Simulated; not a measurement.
# Ca3CoP, r2SCAN: a self-consistent calculation at fixed positions

Program: an electronic-structure code (development build), plane waves with its own PAW datasets. The cell is a known structure type with other elements put in, at an estimated volume. It was generated, and needn't be a real material.

## Input

Lengths are in Å, energies in eV and positions fractional. Keys for the starting density, mixing and convergence are left out.

```yaml
crystal:
  lattice:
    - [4.82672011, 0.0, 0.0]
    - [0.0, 4.82672011, 0.0]
    - [0.0, 0.0, 4.82672011]
  atoms:
    - { symbol: Ca, position: [0.0, 0.5, 0.5] }
    - { symbol: Ca, position: [0.5, 0.0, 0.5] }
    - { symbol: Ca, position: [0.5, 0.5, 0.0] }
    - { symbol: Co, position: [0.5, 0.5, 0.5] }
    - { symbol: P, position: [0.0, 0.0, 0.0] }
kpoints:
  mp_grid: { grid: [4, 4, 4], shift: [0.0, 0.0, 0.0] }
magnetization:
  spin_polarized: false
scf:
  occupations: { method: fermi_dirac }
  lower_state_search: "off"
hamiltonian:
  pseudopotentials: { kind: paw }
  xc: r2scan
basis:
  ecutwfc: 500
```

## Result

- Free energy: -11355.0443 eV per cell, -2271.0089 eV per atom (its zero depends on the PAW datasets)
- Energy extrapolated to zero smearing: -11355.0269 eV per cell
- Valence electrons: 52
- k-points at the start of the run: 10
- Spin: not polarised

Electrons near each atom are the smooth valence density's integral over a sphere (radii in Å: Ca 1.40, Co 1.39, P 1.39). The spheres may overlap, only waves up to 11 Å⁻¹ are summed, and the values aren't ionic charges.

| Atom | Electrons |
|---|---|
| Ca 1 | 8.73 |
| Ca 2 | 8.73 |
| Ca 3 | 8.73 |
| Co 4 | 17.19 |
| P 5 | 4.22 |

Long-wave Fourier components of the smooth valence density, as its integral over the cell times exp(-iG·r), in electrons:

| h k l | d, Å | Re | Im |
|---|---|---|---|
| 0 0 1 | 4.827 | -19.3 | 0.00 |
| 0 1 0 | 4.827 | -19.3 | 0.00 |
| 1 0 0 | 4.827 | -19.3 | 0.00 |
| 0 1 1 | 3.413 | 9.82 | 0.00 |
| 0 1 -1 | 3.413 | 9.82 | 0.00 |
| 1 0 1 | 3.413 | 9.82 | 0.00 |
| 1 0 -1 | 3.413 | 9.82 | 0.00 |
| 1 1 0 | 3.413 | 9.82 | 0.00 |
| 1 -1 0 | 3.413 | 9.82 | 0.00 |
| 1 1 1 | 2.787 | 5.04 | 0.00 |
| 1 1 -1 | 2.787 | 5.04 | 0.00 |
| 1 -1 1 | 2.787 | 5.04 | 0.00 |
| 1 -1 -1 | 2.787 | 5.04 | 0.00 |
| 0 0 2 | 2.413 | 25.7 | 0.00 |

This state isn't known to be the ground state.
